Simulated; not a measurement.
# CuLa, HSE06: a self-consistent calculation at fixed positions

Program: an electronic-structure code (development build), plane waves with its own PAW datasets. The cell is a known structure type with other elements put in, at an estimated volume. It was generated, and needn't be a real material.

## Input

Lengths are in Å, energies in eV and positions fractional. Keys for the starting density, mixing and convergence are left out.

```yaml
crystal:
  lattice:
    - [3.681071, 0.0, 0.0]
    - [0.0, 3.681071, 0.0]
    - [0.0, 0.0, 3.681071]
  atoms:
    - { symbol: Cu, position: [0.0, 0.0, 0.0], spin: 0.7 }
    - { symbol: La, position: [0.5, 0.5, 0.5], spin: 0.0 }
  symmetry: { detect: false, time_reversal: true }
kpoints:
  mp_grid: { grid: [3, 3, 3], shift: [0, 0, 0] }
magnetization:
  spin_polarized: true
scf:
  occupations: { method: gaussian, width: 0.0584 }
hamiltonian:
  pseudopotentials: { kind: paw }
  xc: hse06
basis:
  ecutwfc: 420
```

## Result

- Free energy: -12879.0405 eV per cell, -6439.5202 eV per atom (its zero depends on the PAW datasets)
- Energy extrapolated to zero smearing: -12879.0403 eV per cell
- Valence electrons: 30
- k-points at the start of the run: 14
- Spin: collinear
- Total spin moment of the cell: about 0.5 μB

Electrons near each atom are the smooth valence density's integral over a sphere (radii in Å: Cu 1.40, La 1.40). The spheres may overlap, only waves up to 11 Å⁻¹ are summed, and the values aren't ionic charges. The spin moments are the program's own, from other spheres that don't overlap.

| Atom | Electrons | Spin moment, μB |
|---|---|---|
| Cu 1 | 18.45 | 0.14 |
| La 2 | 8.15 | 0.13 |

Long-wave Fourier components of the smooth valence density, as the integral over the cell of the density times exp(-iG·r), in electrons:

| h k l | d, Å | Re | Im |
|---|---|---|---|
| 0 0 1 | 3.681 | 10.6 | 0.00 |
| 0 1 0 | 3.681 | 10.6 | 0.00 |
| 1 0 0 | 3.681 | 10.6 | 0.00 |
| 0 1 1 | 2.603 | 16.6 | 0.00 |
| 0 1 -1 | 2.603 | 16.6 | 0.00 |
| 1 0 1 | 2.603 | 16.6 | 0.00 |
| 1 0 -1 | 2.603 | 16.6 | 0.00 |
| 1 1 0 | 2.603 | 16.6 | 0.00 |
| 1 -1 0 | 2.603 | 16.6 | 0.00 |
| 1 1 1 | 2.125 | 10.1 | 0.00 |
| 1 1 -1 | 2.125 | 10.1 | 0.00 |
| 1 -1 1 | 2.125 | 10.0 | 0.00 |
| 1 -1 -1 | 2.125 | 10.1 | 0.00 |
| 0 0 2 | 1.841 | 11.5 | 0.00 |

This state isn't known to be the ground state.
